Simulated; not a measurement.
# Si2Pt2Sr, RPBE: a self-consistent calculation at fixed positions

Program: an electronic-structure code (development build), plane waves with its own PAW datasets. The cell is a known structure type with other elements put in, at an estimated volume. It was generated, and needn't be a real material.

## Input

Lengths are in Å, energies in eV and positions fractional. Keys for the starting density, mixing and convergence are left out.

```yaml
crystal:
  lattice:
    - [0.0, 4.01483, 0.0]
    - [4.01483, 0.0, 0.0]
    - [2.007415, 2.007415, -5.349526]
  atoms:
    - { symbol: Si, position: [0.375, 0.375, 0.25] }
    - { symbol: Si, position: [0.625, 0.625, 0.75] }
    - { symbol: Pt, position: [0.75, 0.25, 0.5] }
    - { symbol: Pt, position: [0.25, 0.75, 0.5] }
    - { symbol: Sr, position: [0.0, 0.0, 0.0] }
kpoints:
  mp_grid: { grid: [5, 5, 4], shift: [0.0, 0.0, 0.0] }
magnetization:
  spin_polarized: false
scf:
  occupations: { method: tetrahedron }
  lower_state_search: "off"
hamiltonian:
  pseudopotentials: { kind: paw }
  xc: rpbe
basis:
  ecutwfc: 420
```

## Result

- Free energy: -29905.8027 eV per cell, -5981.1605 eV per atom (its zero depends on the PAW datasets)
- Valence electrons: 54
- k-points at the start of the run: 33
- Spin: not polarised

Electrons near each atom are the smooth valence density's integral over a sphere (radii in Å: Si 1.40, Pt 1.40, Sr 1.40). The spheres may overlap, only waves up to 11 Å⁻¹ are summed, and the values aren't ionic charges.

| Atom | Electrons |
|---|---|
| Si 1 | 3.86 |
| Si 2 | 3.86 |
| Pt 3 | 17.33 |
| Pt 4 | 17.33 |
| Sr 5 | 8.20 |

Long-wave Fourier components of the smooth valence density, as its integral over the cell times exp(-iG·r), in electrons:

| h k l | d, Å | Re | Im |
|---|---|---|---|
| 0 0 1 | 5.349 | -22.8 | 0.00 |
| 0 1 0 | 3.759 | 3.38 | 0.00 |
| 0 1 1 | 3.759 | 3.38 | 0.00 |
| 1 0 0 | 3.759 | 3.38 | 0.00 |
| 1 0 1 | 3.759 | 3.38 | 0.00 |
| 1 1 1 | 2.839 | -14.5 | 0.00 |
| 1 -1 0 | 2.839 | -14.5 | 0.00 |
| 0 0 2 | 2.675 | 21.6 | 0.00 |
| 0 1 2 | 2.666 | 4.95 | 0.00 |
| 0 1 -1 | 2.666 | 4.95 | 0.00 |
| 1 0 2 | 2.666 | 4.95 | 0.00 |
| 1 0 -1 | 2.666 | 4.95 | 0.00 |
| 1 1 0 | 2.508 | 21.4 | 0.00 |
| 1 1 2 | 2.508 | 21.4 | 0.00 |

This state isn't known to be the ground state.
